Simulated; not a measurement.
# In2Sb2, PBE: a self-consistent calculation at fixed positions

Program: an electronic-structure code (development build), plane waves with its own PAW datasets. The cell is a crystal's, with a point defect. It was generated, and needn't be a real material.

## Input

Lengths are in Å, energies in eV and positions fractional. Keys for the starting density, mixing and convergence are left out.

```yaml
crystal:
  lattice:
    - [5.628361, -0.094129, -0.093394]
    - [-0.088279, 5.245975, -0.044129]
    - [-0.050082, -0.025232, 2.882202]
  atoms:
    - { symbol: In, position: [0.989191, 0.520276, 0.165014] }
    - { symbol: Sb, position: [0.508877, 0.032903, 0.805127] }
    - { symbol: In, position: [0.020823, 0.000379, 0.986488] }
    - { symbol: Sb, position: [0.493475, 0.471773, 0.004372] }
kpoints:
  mp_grid: { grid: [3, 4, 6], shift: [0.0, 0.5, 0.5] }
magnetization:
  spin_polarized: false
scf:
  occupations: { method: fermi_dirac }
  lower_state_search: "off"
hamiltonian:
  pseudopotentials: { kind: paw }
  xc: pbe
basis:
  ecutwfc: 420
```

## Result

- Free energy: -24161.2665 eV per cell, -6040.3166 eV per atom (its zero depends on the PAW datasets)
- Energy extrapolated to zero smearing: -24161.2444 eV per cell
- Valence electrons: 56
- k-points at the start of the run: 36
- Spin: not polarised

Electrons near each atom are the smooth valence density's integral over a sphere (radii in Å: In 1.40, Sb 1.40). The spheres may overlap, only waves up to 11 Å⁻¹ are summed, and the values aren't ionic charges.

| Atom | Electrons |
|---|---|
| In 1 | 11.74 |
| Sb 2 | 13.51 |
| In 3 | 11.73 |
| Sb 4 | 13.50 |

Long-wave Fourier components of the smooth valence density, as its integral over the cell times exp(-iG·r), in electrons:

| h k l | d, Å | Re | Im |
|---|---|---|---|
| 1 0 0 | 5.623 | -3.47 | -0.49 |
| 0 1 0 | 5.243 | 0.02 | -3.35 |
| 1 -1 0 | 3.902 | 0.11 | -6.01 |
| 1 1 0 | 3.772 | 0.03 | 4.32 |
| 0 0 1 | 2.881 | 22.5 | 2.21 |
| 2 0 0 | 2.812 | 30.6 | -1.12 |
| 0 2 0 | 2.622 | 27.6 | -2.13 |
| 1 0 -1 | 2.600 | -0.70 | 11.4 |
| 0 1 -1 | 2.544 | -3.99 | -14.8 |
| 1 0 1 | 2.529 | -0.61 | -12.7 |
| 2 -1 0 | 2.514 | 0.00 | -1.82 |
| 0 1 1 | 2.506 | 0.29 | 11.6 |
| 2 1 0 | 2.444 | -0.34 | -5.85 |
| 1 -2 0 | 2.408 | -2.02 | 0.84 |

This state isn't known to be the ground state.
